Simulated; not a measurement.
# Cu2Ho2O4, PBE: a self-consistent calculation at fixed positions

Program: an electronic-structure code (development build), plane waves with its own PAW datasets. The cell is a known structure type with other elements put in, then strained and with its atoms displaced. It was generated, and needn't be a real material.

## Input

Lengths are in Å, energies in eV and positions fractional. Keys for the starting density, mixing and convergence are left out.

```yaml
crystal:
  lattice:
    - [1.67942, 2.917289, -0.07264]
    - [-1.682458, 2.919043, -0.072513]
    - [-0.000448, -0.296109, 11.367957]
  atoms:
    - { symbol: Cu, position: [0.307614, 0.333402, 0.253948] }
    - { symbol: Cu, position: [0.684327, 0.636947, 0.732307] }
    - { symbol: Ho, position: [0.033783, 0.92846, 0.997889] }
    - { symbol: Ho, position: [0.000545, 0.992079, 0.507013] }
    - { symbol: O, position: [0.275603, 0.34607, 0.078162] }
    - { symbol: O, position: [0.666015, 0.656057, 0.600103] }
    - { symbol: O, position: [0.378889, 0.297446, 0.408375] }
    - { symbol: O, position: [0.67578, 0.649814, 0.913278] }
kpoints:
  mp_grid: { grid: [6, 6, 2], shift: [0.0, 0.5, 0.0] }
magnetization:
  spin_polarized: false
scf:
  occupations: { method: fermi_dirac }
  lower_state_search: "off"
hamiltonian:
  pseudopotentials: { kind: paw }
  xc: pbe
basis:
  ecutwfc: 420
```

## Result

- Free energy: -38157.9439 eV per cell, -4769.7430 eV per atom (its zero depends on the PAW datasets)
- Energy extrapolated to zero smearing: -38157.3735 eV per cell
- Valence electrons: 104
- k-points at the start of the run: 36
- Spin: not polarised

Electrons near each atom are the smooth valence density's integral over a sphere (radii in Å: Cu 1.40, Ho 1.40, O 0.95). The spheres may overlap, only waves up to 11 Å⁻¹ are summed, and the values aren't ionic charges.

| Atom | Electrons |
|---|---|
| Cu 1 | 18.84 |
| Cu 2 | 19.90 |
| Ho 3 | 19.63 |
| Ho 4 | 19.35 |
| O 5 | 5.79 |
| O 6 | 6.09 |
| O 7 | 5.78 |
| O 8 | 5.75 |

Long-wave Fourier components of the smooth valence density, as its integral over the cell times exp(-iG·r), in electrons:

| h k l | d, Å | Re | Im |
|---|---|---|---|
| 0 0 1 | 11.357 | -1.95 | 1.58 |
| 0 0 2 | 5.678 | 11.5 | -3.96 |
| 0 0 3 | 3.786 | 9.06 | 3.34 |
| 1 1 0 | 2.915 | 1.86 | 1.04 |
| 0 1 0 | 2.914 | -0.09 | 4.25 |
| 1 0 0 | 2.911 | 7.36 | -2.78 |
| 1 1 -1 | 2.859 | -32.3 | -1.16 |
| 0 1 -1 | 2.840 | 29.4 | 6.76 |
| 0 0 4 | 2.839 | 42.4 | 3.35 |
| 1 0 -1 | 2.837 | 36.5 | -4.67 |
| 0 1 1 | 2.805 | -32.1 | 2.28 |
| 1 0 1 | 2.803 | -31.1 | -4.89 |
| 1 1 1 | 2.790 | 30.3 | 6.78 |
| 1 1 -2 | 2.649 | 39.5 | 4.20 |

This state isn't known to be the ground state.
